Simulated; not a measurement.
# Pt4Al4Lu4, PBE: a self-consistent calculation at fixed positions

Program: an electronic-structure code (development build), plane waves with its own PAW datasets. The cell is a known structure type with other elements put in, then strained and with its atoms displaced. It was generated, and needn't be a real material.

## Input

Lengths are in Å, energies in eV and positions fractional. Keys for the starting density, mixing and convergence are left out.

```yaml
crystal:
  lattice:
    - [7.281368, 0.119496, -0.174123]
    - [0.071538, 4.277127, 0.063999]
    - [-0.188609, 0.115797, 7.587083]
  atoms:
    - { symbol: Pt, position: [0.788349, 0.25584, 0.38344] }
    - { symbol: Pt, position: [0.7175, 0.756567, 0.877531] }
    - { symbol: Pt, position: [0.28829, 0.251821, 0.11687] }
    - { symbol: Pt, position: [0.21897, 0.75248, 0.617636] }
    - { symbol: Al, position: [0.1389, 0.241511, 0.435224] }
    - { symbol: Al, position: [0.354522, 0.75439, 0.934615] }
    - { symbol: Al, position: [0.645172, 0.250772, 0.06197] }
    - { symbol: Al, position: [0.850353, 0.746763, 0.562379] }
    - { symbol: Lu, position: [0.473143, 0.743811, 0.324504] }
    - { symbol: Lu, position: [0.016548, 0.246248, 0.824399] }
    - { symbol: Lu, position: [0.980988, 0.75061, 0.174232] }
    - { symbol: Lu, position: [0.512815, 0.252009, 0.674515] }
kpoints:
  mp_grid: { grid: [3, 4, 3], shift: [0.5, 0.5, 0.5] }
magnetization:
  spin_polarized: false
scf:
  occupations: { method: cold, width: 0.0474 }
  lower_state_search: "off"
hamiltonian:
  pseudopotentials: { kind: paw }
  xc: pbe
basis:
  ecutwfc: 420
```

## Result

- Free energy: -111184.9164 eV per cell, -9265.4097 eV per atom (its zero depends on the PAW datasets)
- Energy extrapolated to zero smearing: -111184.9155 eV per cell
- Valence electrons: 184
- k-points at the start of the run: 18
- Spin: not polarised

Electrons near each atom are the smooth valence density's integral over a sphere (radii in Å: Pt 1.40, Al 1.40, Lu 1.40). The spheres may overlap, only waves up to 11 Å⁻¹ are summed, and the values aren't ionic charges.

| Atom | Electrons |
|---|---|
| Pt 1 | 17.12 |
| Pt 2 | 17.11 |
| Pt 3 | 17.11 |
| Pt 4 | 17.12 |
| Al 5 | 2.30 |
| Al 6 | 2.29 |
| Al 7 | 2.25 |
| Al 8 | 2.28 |
| Lu 9 | 22.85 |
| Lu 10 | 22.84 |
| Lu 11 | 22.84 |
| Lu 12 | 22.85 |

Long-wave Fourier components of the smooth valence density, as its integral over the cell times exp(-iG·r), in electrons:

| h k l | d, Å | Re | Im |
|---|---|---|---|
| 0 0 1 | 7.578 | -0.36 | 0.55 |
| 1 0 0 | 7.272 | 0.00 | -1.61 |
| 1 0 -1 | 5.381 | 25.9 | 1.00 |
| 1 0 1 | 5.122 | 24.2 | 0.45 |
| 0 1 0 | 4.274 | -0.29 | -0.02 |
| 0 0 2 | 3.789 | -38.1 | -0.23 |
| 0 1 1 | 3.774 | 32.9 | 1.70 |
| 1 1 0 | 3.741 | 1.90 | 0.00 |
| 0 1 -1 | 3.674 | -30.5 | -1.70 |
| 2 0 0 | 3.636 | 26.6 | 5.70 |
| 1 -1 0 | 3.631 | 0.82 | -0.03 |
| 1 0 -2 | 3.430 | 38.6 | -0.93 |
| 1 1 1 | 3.357 | -36.3 | 0.13 |
| 1 1 -1 | 3.352 | -36.1 | 3.15 |

This state isn't known to be the ground state.
